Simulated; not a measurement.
# Ge4U2Co4, PBE +U: a self-consistent calculation at fixed positions

Program: an electronic-structure code (development build), plane waves with its own PAW datasets. The cell matches entry 1540087 of the Crystallography Open Database, at 1.042 times its volume per atom.

## Input

Lengths are in Å, energies in eV and positions fractional. Keys for the starting density, mixing and convergence are left out.

```yaml
crystal:
  lattice:
    - [-4.06307286, 4.06307286, 9.9772363]
    - [2.03153643, -2.03153643, 4.98861815]
    - [2.03153643, 2.03153643, -4.98861815]
  atoms:
    - { symbol: Ge, position: [0.188, 0.376, 0.0] }
    - { symbol: Ge, position: [0.688, 0.376, 0.0] }
    - { symbol: Ge, position: [0.312, 0.624, 0.0] }
    - { symbol: Ge, position: [0.812, 0.624, 0.0] }
    - { symbol: U, position: [0.0, 0.0, 0.0] }
    - { symbol: U, position: [0.5, 0.0, 0.0] }
    - { symbol: Co, position: [0.375, 0.25, 0.5] }
    - { symbol: Co, position: [0.875, 0.25, 0.5] }
    - { symbol: Co, position: [0.125, 0.75, 0.5] }
    - { symbol: Co, position: [0.625, 0.75, 0.5] }
kpoints:
  mp_grid: { grid: [3, 5, 6], shift: [0.0, 0.5, 0.0] }
magnetization:
  spin_polarized: true
scf:
  occupations: { method: fermi_dirac }
hamiltonian:
  pseudopotentials: { kind: paw }
  xc: pbe
  hubbard:
    projectors: all-electron-ortho-atomic
    sites:
      - { species: Co, l: d, u_eff: 1.73 }
      - { species: U, l: f, u_eff: 6.47 }
basis:
  ecutwfc: 420
```

## Result

- Free energy: -65859.8584 eV per cell, -6585.9858 eV per atom (its zero depends on the PAW datasets)
- Energy extrapolated to zero smearing: -65859.7577 eV per cell
- Valence electrons: 152
- k-points at the start of the run: 46 (the crystal's symmetry wasn't imposed)
- Spin: collinear
- Total spin moment of the cell: about 0.0 μB

Electrons near each atom are the smooth valence density's integral over a sphere (radii in Å: Ge 1.40, U 1.40, Co 1.39). The spheres may overlap, only waves up to 11 Å⁻¹ are summed, and the values aren't ionic charges. The spin moments are the program's own, from other spheres that don't overlap.

| Atom | Electrons | Spin moment, μB |
|---|---|---|
| Ge 1 | 13.39 | 0.00 |
| Ge 2 | 13.39 | 0.00 |
| Ge 3 | 13.39 | 0.00 |
| Ge 4 | 13.39 | 0.00 |
| U 5 | 10.98 | 2.76 |
| U 6 | 10.98 | -2.76 |
| Co 7 | 16.81 | 1.00 |
| Co 8 | 16.81 | -1.00 |
| Co 9 | 16.81 | -1.00 |
| Co 10 | 16.81 | 1.00 |

Long-wave Fourier components of the smooth valence density, as the integral over the cell of the density times exp(-iG·r), in electrons:

| h k l | d, Å | Re | Im |
|---|---|---|---|
| 2 1 -1 | 4.989 | -40.5 | 0.00 |
| 0 1 0 | 3.763 | -15.8 | 0.00 |
| 0 1 -1 | 3.763 | -15.8 | 0.00 |
| 2 0 0 | 3.763 | -15.8 | 0.00 |
| 2 0 -1 | 3.763 | -15.8 | 0.00 |
| 0 0 1 | 2.873 | -1.39 | 0.00 |
| 2 -1 0 | 2.873 | -1.38 | 0.00 |
| 2 2 -2 | 2.574 | 32.9 | 0.00 |
| 2 2 -1 | 2.574 | 32.9 | 0.00 |
| 4 1 -2 | 2.574 | 32.9 | 0.00 |
| 4 1 -1 | 2.574 | 32.8 | 0.00 |
| 4 2 -2 | 2.494 | 18.4 | 0.00 |
| 0 2 -1 | 2.490 | 53.5 | 0.00 |
| 2 1 0 | 2.490 | 53.5 | 0.00 |

This state isn't known to be the ground state. An open f shell has many self-consistent states, and a run often ends in a higher one.
